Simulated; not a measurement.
# CsCdF3, r2SCAN: a self-consistent calculation at fixed positions

Program: an electronic-structure code (development build), plane waves with its own PAW datasets. The cell is a known structure type with other elements put in, then strained and with its atoms displaced. It was generated, and needn't be a real material.

## Input

Lengths are in Å, energies in eV and positions fractional. Keys for the starting density, mixing and convergence are left out.

```yaml
crystal:
  lattice:
    - [4.725304, -0.037555, 0.14211]
    - [-0.037555, 4.74439, 0.026099]
    - [0.14211, 0.026099, 4.581737]
  atoms:
    - { symbol: Cs, position: [0.973097, 0.995955, 0.974521] }
    - { symbol: Cd, position: [0.502618, 0.479592, 0.490038] }
    - { symbol: F, position: [0.993166, 0.489143, 0.476819] }
    - { symbol: F, position: [0.492966, 0.023237, 0.467883] }
    - { symbol: F, position: [0.474474, 0.513021, 0.015118] }
kpoints:
  mp_grid: { grid: [4, 4, 4], shift: [0.5, 0.0, 0.5] }
magnetization:
  spin_polarized: false
scf:
  occupations: { method: cold, width: 0.062 }
  lower_state_search: "off"
hamiltonian:
  pseudopotentials: { kind: paw }
  xc: r2scan
basis:
  ecutwfc: 500
```

## Result

- Free energy: -16387.8648 eV per cell, -3277.5730 eV per atom (its zero depends on the PAW datasets)
- Energy extrapolated to zero smearing: -16387.8648 eV per cell
- Valence electrons: 50
- k-points at the start of the run: 32
- Spin: not polarised

Electrons near each atom are the smooth valence density's integral over a sphere (radii in Å: Cs 1.40, Cd 1.40, F 0.96). The spheres may overlap, only waves up to 11 Å⁻¹ are summed, and the values aren't ionic charges.

| Atom | Electrons |
|---|---|
| Cs 1 | 6.68 |
| Cd 2 | 18.47 |
| F 3 | 6.68 |
| F 4 | 6.69 |
| F 5 | 6.69 |

Long-wave Fourier components of the smooth valence density, as the integral over the cell of the density times exp(-iG·r), in electrons:

| h k l | d, Å | Re | Im |
|---|---|---|---|
| 0 1 0 | 4.744 | -17.4 | -2.84 |
| 1 0 0 | 4.718 | -17.5 | 0.15 |
| 0 0 1 | 4.575 | -17.3 | -3.02 |
| 1 0 1 | 3.390 | 11.9 | 1.81 |
| 1 -1 0 | 3.373 | 11.9 | -1.10 |
| 1 1 0 | 3.318 | 11.9 | 2.69 |
| 0 1 1 | 3.313 | 11.6 | 5.31 |
| 0 1 -1 | 3.274 | 12.1 | 1.92 |
| 1 0 -1 | 3.188 | 11.7 | -2.84 |
| 1 -1 1 | 2.762 | 5.05 | 5.23 |
| 1 1 1 | 2.754 | 5.44 | 0.44 |
| 1 -1 -1 | 2.670 | 5.25 | 3.29 |
| 1 1 -1 | 2.623 | 4.91 | -1.35 |
| 0 2 0 | 2.372 | 26.3 | 1.43 |

This state isn't known to be the ground state.
